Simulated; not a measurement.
# AuAgCs2Cl6, PBE: a self-consistent calculation at fixed positions

Program: an electronic-structure code (development build), plane waves with its own PAW datasets. The cell is disordered. It was generated, and needn't be a real material.

## Input

Lengths are in Å, energies in eV and positions fractional. Keys for the starting density, mixing and convergence are left out.

```yaml
crystal:
  lattice:
    - [7.082191, -0.28754, 0.112132]
    - [-0.366517, 7.026554, -0.540744]
    - [1.087961, -0.601159, 6.429806]
  atoms:
    - { symbol: Au, position: [0.806439, 0.545846, 0.745008] }
    - { symbol: Ag, position: [0.754067, 0.144044, 0.485834] }
    - { symbol: Cs, position: [0.477366, 0.072675, 0.034842] }
    - { symbol: Cs, position: [0.401891, 0.624424, 0.486723] }
    - { symbol: Cl, position: [0.879616, 0.837927, 0.071454] }
    - { symbol: Cl, position: [0.811608, 0.457107, 0.141783] }
    - { symbol: Cl, position: [0.953605, 0.725512, 0.397722] }
    - { symbol: Cl, position: [0.138349, 0.064966, 0.494952] }
    - { symbol: Cl, position: [0.002809, 0.129879, 0.889725] }
    - { symbol: Cl, position: [0.169955, 0.558584, 0.050499] }
kpoints:
  mp_grid: { grid: [3, 3, 3], shift: [0.0, 0.0, 0.5] }
magnetization:
  spin_polarized: false
scf:
  occupations: { method: fermi_dirac }
  lower_state_search: "off"
hamiltonian:
  pseudopotentials: { kind: paw }
  xc: pbe
basis:
  ecutwfc: 420
```

## Result

- Free energy: -38559.7011 eV per cell, -3855.9701 eV per atom (its zero depends on the PAW datasets)
- Energy extrapolated to zero smearing: -38559.5693 eV per cell
- Valence electrons: 98
- k-points at the start of the run: 14
- Spin: not polarised

Electrons near each atom are the smooth valence density's integral over a sphere (radii in Å: Au 1.40, Ag 1.40, Cs 1.40, Cl 1.28). The spheres may overlap, only waves up to 11 Å⁻¹ are summed, and the values aren't ionic charges.

| Atom | Electrons |
|---|---|
| Au 1 | 17.57 |
| Ag 2 | 17.76 |
| Cs 3 | 6.68 |
| Cs 4 | 6.68 |
| Cl 5 | 6.10 |
| Cl 6 | 6.11 |
| Cl 7 | 6.10 |
| Cl 8 | 6.12 |
| Cl 9 | 6.05 |
| Cl 10 | 6.16 |

Long-wave Fourier components of the smooth valence density, as the integral over the cell of the density times exp(-iG·r), in electrons:

| h k l | d, Å | Re | Im |
|---|---|---|---|
| 1 0 0 | 6.952 | 19.7 | 29.8 |
| 0 1 0 | 6.934 | -4.11 | -2.02 |
| 0 0 1 | 6.351 | -8.86 | 4.22 |
| 1 0 1 | 5.152 | -6.61 | -6.02 |
| 0 1 -1 | 5.112 | -8.84 | 15.6 |
| 1 -1 0 | 5.072 | -10.0 | -9.12 |
| 1 1 0 | 4.762 | 4.27 | -1.17 |
| 1 -1 1 | 4.539 | 10.7 | -4.46 |
| 0 1 1 | 4.347 | -6.36 | -3.10 |
| 1 0 -1 | 4.332 | 10.7 | -12.2 |
| 1 1 1 | 3.823 | -2.47 | -6.82 |
| 1 1 -1 | 3.797 | -35.1 | 2.60 |
| 1 -1 -1 | 3.562 | -3.44 | -10.7 |
| 2 0 0 | 3.476 | -17.3 | 15.2 |

This state isn't known to be the ground state.
